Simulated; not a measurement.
# S4Sb4I4, r2SCAN: a self-consistent calculation at fixed positions

Program: an electronic-structure code (development build), plane waves with its own PAW datasets. The cell is strained, with displaced atoms. It was generated, and needn't be a real material.

## Input

Lengths are in Å, energies in eV and positions fractional. Keys for the starting density, mixing and convergence are left out.

```yaml
crystal:
  lattice:
    - [8.559089, -0.016909, 0.029945]
    - [-0.020104, 10.068766, 0.063634]
    - [0.01441, 0.025755, 4.091036]
  atoms:
    - { symbol: S, position: [0.814899, 0.029333, 0.235359] }
    - { symbol: S, position: [0.147964, 0.944331, 0.720392] }
    - { symbol: S, position: [0.365864, 0.439207, 0.281757] }
    - { symbol: S, position: [0.6226, 0.522125, 0.756371] }
    - { symbol: Sb, position: [0.114552, 0.120944, 0.287927] }
    - { symbol: Sb, position: [0.864771, 0.866765, 0.66959] }
    - { symbol: Sb, position: [0.650076, 0.363124, 0.293797] }
    - { symbol: Sb, position: [0.402652, 0.639641, 0.759861] }
    - { symbol: I, position: [0.522982, 0.834631, 0.180483] }
    - { symbol: I, position: [0.467218, 0.142006, 0.69545] }
    - { symbol: I, position: [0.956155, 0.691075, 0.226817] }
    - { symbol: I, position: [0.998651, 0.332906, 0.683809] }
kpoints:
  mp_grid: { grid: [2, 2, 5], shift: [0.0, 0.0, 0.5] }
magnetization:
  spin_polarized: false
scf:
  occupations: { method: fermi_dirac, width: 0.0837 }
  lower_state_search: "off"
hamiltonian:
  pseudopotentials: { kind: paw }
  xc: r2scan
basis:
  ecutwfc: 500
```

## Result

- Free energy: -59733.4908 eV per cell, -4977.7909 eV per atom (its zero depends on the PAW datasets)
- Energy extrapolated to zero smearing: -59733.4907 eV per cell
- Valence electrons: 152
- k-points at the start of the run: 12
- Spin: not polarised

Electrons near each atom are the smooth valence density's integral over a sphere (radii in Å: S 1.32, Sb 1.40, I 1.40). The spheres may overlap, only waves up to 11 Å⁻¹ are summed, and the values aren't ionic charges.

| Atom | Electrons |
|---|---|
| S 1 | 5.31 |
| S 2 | 5.30 |
| S 3 | 5.21 |
| S 4 | 5.55 |
| Sb 5 | 12.86 |
| Sb 6 | 13.07 |
| Sb 7 | 12.87 |
| Sb 8 | 13.06 |
| I 9 | 15.11 |
| I 10 | 15.05 |
| I 11 | 15.19 |
| I 12 | 15.09 |

Long-wave Fourier components of the smooth valence density, as the integral over the cell of the density times exp(-iG·r), in electrons:

| h k l | d, Å | Re | Im |
|---|---|---|---|
| 0 1 0 | 10.068 | 5.92 | 2.85 |
| 1 0 0 | 8.559 | -2.11 | 8.26 |
| 1 -1 0 | 6.534 | 13.8 | -1.04 |
| 1 1 0 | 6.508 | -0.42 | -5.41 |
| 0 2 0 | 5.034 | -16.3 | 4.30 |
| 1 -2 0 | 4.347 | 20.4 | -8.28 |
| 1 2 0 | 4.332 | -32.2 | 2.47 |
| 2 0 0 | 4.279 | 43.9 | 7.59 |
| 0 0 1 | 4.091 | -13.2 | -1.11 |
| 2 -1 0 | 3.944 | 25.4 | -5.89 |
| 2 1 0 | 3.933 | -25.7 | 2.00 |
| 0 1 1 | 3.807 | 4.42 | 12.5 |
| 0 1 -1 | 3.773 | -7.64 | 15.2 |
| 1 0 1 | 3.701 | 0.37 | -5.79 |

This state isn't known to be the ground state.
